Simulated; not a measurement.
# K3Cl9Ge2, PBE: a self-consistent calculation at fixed positions

Program: an electronic-structure code (development build), plane waves with its own PAW datasets. The cell is a known structure type with other elements put in, then strained and with its atoms displaced. It was generated, and needn't be a real material.

## Input

Lengths are in Å, energies in eV and positions fractional. Keys for the starting density, mixing and convergence are left out.

```yaml
crystal:
  lattice:
    - [3.794243, 6.445119, 0.036173]
    - [-3.335819, 6.180447, 0.045295]
    - [-0.011167, 0.057585, 8.895512]
  atoms:
    - { symbol: K, position: [0.30621, 0.387203, 0.315616] }
    - { symbol: K, position: [0.663929, 0.658592, 0.66243] }
    - { symbol: Cl, position: [0.365528, 0.864777, 0.356167] }
    - { symbol: Cl, position: [0.814052, 0.331073, 0.308394] }
    - { symbol: Cl, position: [0.889628, 0.794022, 0.326463] }
    - { symbol: Cl, position: [0.214304, 0.143529, 0.70891] }
    - { symbol: Cl, position: [0.188276, 0.607609, 0.679883] }
    - { symbol: Cl, position: [0.632841, 0.214665, 0.688018] }
    - { symbol: Cl, position: [0.460586, 0.526283, 0.010692] }
    - { symbol: Cl, position: [0.001731, 0.502638, 0.980951] }
    - { symbol: Cl, position: [0.526414, 0.981689, 0.976336] }
    - { symbol: K, position: [0.030141, 0.950522, 0.000421] }
    - { symbol: Ge, position: [0.384383, 0.324821, 0.827953] }
    - { symbol: Ge, position: [0.669108, 0.65086, 0.193373] }
kpoints:
  mp_grid: { grid: [3, 3, 2], shift: [0.0, 0.0, 0.0] }
magnetization:
  spin_polarized: false
scf:
  occupations: { method: fermi_dirac }
  lower_state_search: "off"
hamiltonian:
  pseudopotentials: { kind: paw }
  xc: pbe
basis:
  ecutwfc: 420
```

## Result

- Free energy: -22935.8356 eV per cell, -1638.2740 eV per atom (its zero depends on the PAW datasets)
- Energy extrapolated to zero smearing: -22935.8295 eV per cell
- Valence electrons: 118
- k-points at the start of the run: 10
- Spin: not polarised

Electrons near each atom are the smooth valence density's integral over a sphere (radii in Å: K 1.40, Cl 1.28, Ge 1.40). The spheres may overlap, only waves up to 11 Å⁻¹ are summed, and the values aren't ionic charges.

| Atom | Electrons |
|---|---|
| K 1 | 7.80 |
| K 2 | 7.78 |
| Cl 3 | 6.19 |
| Cl 4 | 6.26 |
| Cl 5 | 6.18 |
| Cl 6 | 6.20 |
| Cl 7 | 6.26 |
| Cl 8 | 6.38 |
| Cl 9 | 6.22 |
| Cl 10 | 6.18 |
| Cl 11 | 6.19 |
| K 12 | 7.79 |
| Ge 13 | 13.28 |
| Ge 14 | 12.74 |

Long-wave Fourier components of the smooth valence density, as its integral over the cell times exp(-iG·r), in electrons:

| h k l | d, Å | Re | Im |
|---|---|---|---|
| 0 0 1 | 8.895 | 14.5 | 1.18 |
| 1 0 0 | 6.400 | -17.5 | -2.20 |
| 1 1 0 | 6.300 | -9.81 | 3.63 |
| 0 1 0 | 6.010 | -18.2 | 2.88 |
| 1 0 1 | 5.204 | 14.3 | -7.61 |
| 1 0 -1 | 5.186 | -18.2 | 5.11 |
| 1 1 1 | 5.173 | -18.3 | 2.89 |
| 1 1 -1 | 5.109 | 16.6 | 4.76 |
| 0 1 1 | 5.001 | 17.4 | 1.94 |
| 0 1 -1 | 4.959 | -19.9 | -3.42 |
| 0 0 2 | 4.447 | -20.1 | 5.62 |
| 2 1 0 | 3.739 | 25.1 | 0.37 |
| 1 0 2 | 3.659 | 25.3 | -3.15 |
| 1 1 2 | 3.656 | -8.29 | -1.28 |

This state isn't known to be the ground state.
